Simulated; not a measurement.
# Si2Sn2O10Ca2, PBEsol: a self-consistent calculation at fixed positions

Program: an electronic-structure code (development build), plane waves with its own PAW datasets. The cell is strained, with displaced atoms. It was generated, and needn't be a real material.

## Input

Lengths are in Å, energies in eV and positions fractional. Keys for the starting density, mixing and convergence are left out.

```yaml
crystal:
  lattice:
    - [-7.224265, 0.16081, -0.064399]
    - [-1.210103, -4.392297, 3.128058]
    - [-1.410435, 4.59747, 3.340006]
  atoms:
    - { symbol: Si, position: [0.258853, 0.823151, 0.181351] }
    - { symbol: Si, position: [0.743213, 0.196003, 0.821572] }
    - { symbol: Sn, position: [0.496221, 0.504141, 0.495796] }
    - { symbol: Sn, position: [0.004794, 0.503133, 0.492024] }
    - { symbol: O, position: [0.247549, 0.41792, 0.596077] }
    - { symbol: O, position: [0.747394, 0.578571, 0.427995] }
    - { symbol: O, position: [0.091193, 0.10957, 0.245842] }
    - { symbol: O, position: [0.411657, 0.757344, 0.903599] }
    - { symbol: O, position: [0.917749, 0.890577, 0.751642] }
    - { symbol: O, position: [0.590854, 0.238052, 0.104529] }
    - { symbol: O, position: [0.630015, 0.176285, 0.589908] }
    - { symbol: O, position: [0.871189, 0.399762, 0.831513] }
    - { symbol: O, position: [0.37791, 0.810329, 0.399551] }
    - { symbol: O, position: [0.130736, 0.612751, 0.192759] }
    - { symbol: Ca, position: [0.755922, 0.83974, 0.160725] }
    - { symbol: Ca, position: [0.259217, 0.165935, 0.831487] }
kpoints:
  mp_grid: { grid: [3, 4, 4], shift: [0.0, 0.5, 0.0] }
magnetization:
  spin_polarized: false
scf:
  occupations: { method: fermi_dirac }
  lower_state_search: "off"
hamiltonian:
  pseudopotentials: { kind: paw }
  xc: pbesol
basis:
  ecutwfc: 420
```

## Result

- Free energy: -22352.7754 eV per cell, -1397.0485 eV per atom (its zero depends on the PAW datasets)
- Energy extrapolated to zero smearing: -22352.7754 eV per cell
- Valence electrons: 116
- k-points at the start of the run: 24
- Spin: not polarised

Electrons near each atom are the smooth valence density's integral over a sphere (radii in Å: Si 1.40, Sn 1.40, O 0.95, Ca 1.40). The spheres may overlap, only waves up to 11 Å⁻¹ are summed, and the values aren't ionic charges.

| Atom | Electrons |
|---|---|
| Si 1 | 6.71 |
| Si 2 | 6.26 |
| Sn 3 | 12.81 |
| Sn 4 | 12.61 |
| O 5 | 5.78 |
| O 6 | 5.79 |
| O 7 | 5.76 |
| O 8 | 5.78 |
| O 9 | 5.70 |
| O 10 | 5.76 |
| O 11 | 5.73 |
| O 12 | 5.81 |
| O 13 | 5.79 |
| O 14 | 5.84 |
| Ca 15 | 8.40 |
| Ca 16 | 8.44 |

Long-wave Fourier components of the smooth valence density, as its integral over the cell times exp(-iG·r), in electrons:

| h k l | d, Å | Re | Im |
|---|---|---|---|
| 1 0 0 | 6.718 | -0.53 | -0.65 |
| 0 0 1 | 5.377 | -17.2 | -0.80 |
| 0 1 0 | 5.144 | -16.8 | 0.70 |
| 1 0 1 | 5.055 | 2.73 | 0.36 |
| 1 1 0 | 4.771 | -2.38 | 0.99 |
| 0 1 -1 | 4.488 | 11.9 | -0.58 |
| 1 -1 1 | 3.774 | -0.31 | 0.36 |
| 1 1 -1 | 3.691 | 0.60 | 0.40 |
| 1 0 -1 | 3.668 | 1.04 | 0.76 |
| 1 -1 0 | 3.629 | -2.05 | 0.25 |
| 1 1 1 | 3.458 | -0.18 | -1.66 |
| 2 0 1 | 3.371 | -30.1 | 0.78 |
| 2 0 0 | 3.359 | 0.95 | 0.49 |
| 2 1 0 | 3.255 | -28.3 | 1.46 |

This state isn't known to be the ground state.
